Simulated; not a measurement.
# PY, a composed functional: a self-consistent calculation at fixed positions

Program: an electronic-structure code (development build), plane waves with its own PAW datasets. The cell is strained, with displaced atoms. It was generated, and needn't be a real material.

## Input

Lengths are in Å, energies in eV and positions fractional. Keys for the starting density, mixing and convergence are left out.

```yaml
crystal:
  lattice:
    - [-0.014918, 2.995757, 2.889531]
    - [2.827686, 0.070893, 2.80372]
    - [2.84232, 2.92458, 0.056259]
  atoms:
    - { symbol: P, position: [0.916968, 0.098327, 0.973811] }
    - { symbol: "Y", position: [0.52084, 0.478187, 0.472225] }
kpoints:
  mp_grid: { grid: [3, 3, 3], shift: [0, 0, 0] }
magnetization:
  spin_polarized: false
scf:
  occupations: { method: fermi_dirac }
hamiltonian:
  pseudopotentials: { kind: paw }
  xc:
    exchange: pbe
    correlation: pbe
    exx: { coeff: 0.15, omega: 0.317 }
basis:
  ecutwfc: 420
```

## Result

The hybrid ran on the mesh above. Its free energy and density were then corrected to a 5×6×6 mesh, by adding the change that a PBE run showed between the two meshes.

- Free energy: -4609.0670 eV per cell, -2304.5335 eV per atom (its zero depends on the PAW datasets)
- Valence electrons: 16
- k-points at the start of the run: 14
- Spin: not polarised

Electrons near each atom are the smooth valence density's integral over a sphere (radii in Å: P 1.39, Y 1.40). The spheres may overlap, only waves up to 11 Å⁻¹ are summed, and the values aren't ionic charges.

| Atom | Electrons |
|---|---|
| P 1 | 4.69 |
| Y 2 | 8.91 |

Long-wave Fourier components of the smooth valence density, as its integral over the cell times exp(-iG·r), in electrons:

| h k l | d, Å | Re | Im |
|---|---|---|---|
| 1 0 0 | 3.369 | -3.83 | 1.99 |
| 1 1 1 | 3.345 | -3.45 | -0.90 |
| 0 0 1 | 3.260 | -3.45 | -0.64 |
| 0 1 0 | 3.237 | -3.87 | -2.09 |
| 1 0 1 | 2.922 | 6.41 | 1.36 |
| 0 1 1 | 2.842 | 6.07 | 0.73 |
| 1 1 0 | 2.816 | 6.45 | -0.13 |
| 2 1 1 | 2.080 | 3.39 | 0.38 |
| 1 1 2 | 2.038 | 3.05 | 1.06 |
| 1 -1 0 | 2.037 | 2.98 | -0.46 |
| 1 0 -1 | 2.011 | 2.99 | -0.74 |
| 1 2 1 | 1.990 | 2.88 | 0.72 |
| 0 1 -1 | 1.979 | 2.97 | -0.29 |
| 2 0 1 | 1.778 | -2.25 | 0.18 |

This state isn't known to be the ground state.
